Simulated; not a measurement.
# Er6Zn2B4, r2SCAN: a self-consistent calculation at fixed positions

Program: an electronic-structure code (development build), plane waves with its own PAW datasets. The cell is a known structure type with other elements put in, at an estimated volume. It was generated, and needn't be a real material.

## Input

Lengths are in Å, energies in eV and positions fractional. Keys for the starting density, mixing and convergence are left out.

```yaml
crystal:
  lattice:
    - [0.0, 3.501888, 0.0]
    - [5.757633, -1.750944, 0.0]
    - [1.96599, 0.0, -10.024461]
  atoms:
    - { symbol: Er, position: [0.21879, 0.43758, 0.74873] }
    - { symbol: Er, position: [0.78121, 0.56242, 0.25127] }
    - { symbol: Er, position: [0.4968, 0.9936, 0.71032] }
    - { symbol: Er, position: [0.5032, 0.0064, 0.28968] }
    - { symbol: Er, position: [0.63894, 0.27788, 0.99695] }
    - { symbol: Er, position: [0.36106, 0.72212, 0.00305] }
    - { symbol: Zn, position: [0.13845, 0.2769, 0.47466] }
    - { symbol: Zn, position: [0.86155, 0.7231, 0.52534] }
    - { symbol: B, position: [0.155, 0.31, 0.1849] }
    - { symbol: B, position: [0.845, 0.69, 0.8151] }
    - { symbol: B, position: [0.0145, 0.029, 0.8881] }
    - { symbol: B, position: [0.9855, 0.971, 0.1119] }
kpoints:
  mp_grid: { grid: [5, 3, 2], shift: [0.5, 0.5, 0.5] }
magnetization:
  spin_polarized: false
scf:
  occupations: { method: gaussian, width: 0.0138 }
  lower_state_search: standard
hamiltonian:
  pseudopotentials: { kind: paw }
  xc: r2scan
basis:
  ecutwfc: 500
```

## Result

- Free energy: -79855.7706 eV per cell, -6654.6476 eV per atom (its zero depends on the PAW datasets)
- Energy extrapolated to zero smearing: -79855.7637 eV per cell
- Valence electrons: 168
- k-points at the start of the run: 15
- Spin: not polarised

Electrons near each atom are the smooth valence density's integral over a sphere (radii in Å: Er 1.40, Zn 1.40, B 1.15). The spheres may overlap, only waves up to 11 Å⁻¹ are summed, and the values aren't ionic charges.

| Atom | Electrons |
|---|---|
| Er 1 | 20.30 |
| Er 2 | 20.30 |
| Er 3 | 20.21 |
| Er 4 | 20.21 |
| Er 5 | 20.32 |
| Er 6 | 20.32 |
| Zn 7 | 11.13 |
| Zn 8 | 11.13 |
| B 9 | 2.79 |
| B 10 | 2.79 |
| B 11 | 2.76 |
| B 12 | 2.76 |

Long-wave Fourier components of the smooth valence density, as its integral over the cell times exp(-iG·r), in electrons:

| h k l | d, Å | Re | Im |
|---|---|---|---|
| 0 0 1 | 10.024 | 15.1 | 0.00 |
| 0 1 0 | 5.650 | -4.36 | 0.00 |
| 0 1 1 | 5.385 | -2.40 | 0.00 |
| 0 0 2 | 5.012 | -15.3 | 0.00 |
| 0 1 -1 | 4.561 | -15.2 | 0.00 |
| 0 1 2 | 4.169 | -0.09 | 0.00 |
| 0 1 -2 | 3.436 | -10.9 | 0.00 |
| 1 0 0 | 3.345 | -28.3 | 0.00 |
| 1 -1 0 | 3.345 | -28.2 | 0.00 |
| 0 0 3 | 3.341 | 31.5 | 0.00 |
| 1 0 1 | 3.229 | 5.35 | 0.00 |
| 1 -1 -1 | 3.229 | 5.34 | 0.00 |
| 0 1 3 | 3.154 | 1.53 | 0.00 |
| 1 0 -1 | 3.120 | -45.2 | 0.00 |

This state isn't known to be the ground state.
